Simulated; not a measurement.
# Hf4CuSi4, PBE: a self-consistent calculation at fixed positions

Program: an electronic-structure code (development build), plane waves with its own PAW datasets. The cell is strained, with displaced atoms. It was generated, and needn't be a real material.

## Input

Lengths are in Å, energies in eV and positions fractional. Keys for the starting density, mixing and convergence are left out.

```yaml
crystal:
  lattice:
    - [-0.001293, 3.672596, -0.004539]
    - [4.79592, -1.837969, 0.017105]
    - [-1.905381, 1.846802, -8.056773]
  atoms:
    - { symbol: Hf, position: [0.121852, 0.847921, 0.624723] }
    - { symbol: Hf, position: [0.899022, 0.159068, 0.375723] }
    - { symbol: Hf, position: [0.743862, 0.344527, 0.837427] }
    - { symbol: Hf, position: [0.241128, 0.647029, 0.163362] }
    - { symbol: Cu, position: [0.006382, 0.999777, 0.997411] }
    - { symbol: Si, position: [0.391852, 0.38662, 0.613005] }
    - { symbol: Si, position: [0.613464, 0.613654, 0.385697] }
    - { symbol: Si, position: [0.458583, 0.775087, 0.842386] }
    - { symbol: Si, position: [0.542744, 0.214221, 0.155745] }
kpoints:
  mp_grid: { grid: [5, 4, 3], shift: [0.0, 0.0, 0.5] }
magnetization:
  spin_polarized: false
scf:
  occupations: { method: fermi_dirac }
  lower_state_search: "off"
hamiltonian:
  pseudopotentials: { kind: paw }
  xc: pbe
basis:
  ecutwfc: 420
```

## Result

- Free energy: -72060.2621 eV per cell, -8006.6958 eV per atom (its zero depends on the PAW datasets)
- Energy extrapolated to zero smearing: -72060.2078 eV per cell
- Valence electrons: 139
- k-points at the start of the run: 31
- Spin: not polarised

Electrons near each atom are the smooth valence density's integral over a sphere (radii in Å: Hf 1.40, Cu 1.40, Si 1.40). The spheres may overlap, only waves up to 11 Å⁻¹ are summed, and the values aren't ionic charges.

| Atom | Electrons |
|---|---|
| Hf 1 | 24.20 |
| Hf 2 | 24.21 |
| Hf 3 | 24.14 |
| Hf 4 | 24.15 |
| Cu 5 | 19.05 |
| Si 6 | 3.98 |
| Si 7 | 3.97 |
| Si 8 | 3.96 |
| Si 9 | 3.94 |

Long-wave Fourier components of the smooth valence density, as its integral over the cell times exp(-iG·r), in electrons:

| h k l | d, Å | Re | Im |
|---|---|---|---|
| 0 0 1 | 8.049 | 7.61 | 0.28 |
| 0 1 0 | 4.663 | 13.2 | -1.15 |
| 0 1 -1 | 4.518 | -13.0 | -1.54 |
| 0 0 2 | 4.024 | -3.39 | 0.61 |
| 0 1 1 | 3.680 | -6.33 | 1.47 |
| 0 1 -2 | 3.473 | -28.9 | -0.38 |
| 1 -1 1 | 3.404 | 41.8 | -1.54 |
| 1 0 0 | 3.401 | 39.2 | -2.44 |
| 1 0 1 | 3.288 | -17.4 | -1.59 |
| 1 -1 0 | 3.285 | -17.4 | -1.08 |
| 1 -1 2 | 3.004 | 9.62 | 2.01 |
| 1 0 -1 | 2.997 | 8.44 | 2.92 |
| 1 0 2 | 2.779 | -36.5 | 0.12 |
| 1 -1 -1 | 2.774 | -37.1 | -0.66 |

This state isn't known to be the ground state.
